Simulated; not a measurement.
# InSiTe3, BLYP: a self-consistent calculation at fixed positions

Program: an electronic-structure code (development build), plane waves with its own PAW datasets. The cell is strained, with displaced atoms. It was generated, and needn't be a real material.

## Input

Lengths are in Å, energies in eV and positions fractional. Keys for the starting density, mixing and convergence are left out.

```yaml
crystal:
  lattice:
    - [3.629497, 6.177102, -0.048444]
    - [-3.515838, 6.111481, -0.018165]
    - [-0.030533, -0.038779, 7.035051]
  atoms:
    - { symbol: In, position: [0.406975, 0.296602, 0.515364] }
    - { symbol: Si, position: [0.946494, 0.011831, 0.362077] }
    - { symbol: Te, position: [0.983662, 0.689259, 0.242469] }
    - { symbol: Te, position: [0.323544, 0.010434, 0.263508] }
    - { symbol: Te, position: [0.657444, 0.342016, 0.176802] }
kpoints:
  mp_grid: { grid: [3, 3, 3], shift: [0.0, 0.5, 0.0] }
magnetization:
  spin_polarized: false
scf:
  occupations: { method: fermi_dirac }
  lower_state_search: "off"
hamiltonian:
  pseudopotentials: { kind: paw }
  xc: blyp
basis:
  ecutwfc: 420
```

## Result

- Free energy: -27243.6659 eV per cell, -5448.7332 eV per atom (its zero depends on the PAW datasets)
- Energy extrapolated to zero smearing: -27243.5634 eV per cell
- Valence electrons: 65
- k-points at the start of the run: 14
- Spin: not polarised

Electrons near each atom are the smooth valence density's integral over a sphere (radii in Å: In 1.40, Si 1.40, Te 1.40). The spheres may overlap, only waves up to 11 Å⁻¹ are summed, and the values aren't ionic charges.

| Atom | Electrons |
|---|---|
| In 1 | 11.30 |
| Si 2 | 3.24 |
| Te 3 | 14.13 |
| Te 4 | 13.98 |
| Te 5 | 14.03 |

Long-wave Fourier components of the smooth valence density, as the integral over the cell of the density times exp(-iG·r), in electrons:

| h k l | d, Å | Re | Im |
|---|---|---|---|
| 0 0 1 | 7.035 | -7.59 | -42.6 |
| 1 0 0 | 6.226 | -6.57 | -4.59 |
| 1 1 0 | 6.143 | 0.00 | 11.6 |
| 0 1 0 | 6.127 | 0.74 | -10.4 |
| 1 0 -1 | 4.692 | 4.36 | 13.9 |
| 1 1 -1 | 4.652 | 7.44 | -7.32 |
| 1 0 1 | 4.633 | 5.58 | 7.49 |
| 0 1 1 | 4.625 | -0.56 | 1.87 |
| 0 1 -1 | 4.616 | -4.95 | 9.15 |
| 1 1 1 | 4.603 | 7.08 | -9.42 |
| 2 1 0 | 3.582 | -9.87 | 22.3 |
| 1 -1 0 | 3.572 | -3.28 | -35.0 |
| 1 2 0 | 3.525 | -8.60 | -25.6 |
| 0 0 2 | 3.517 | -19.5 | -7.69 |

This state isn't known to be the ground state.
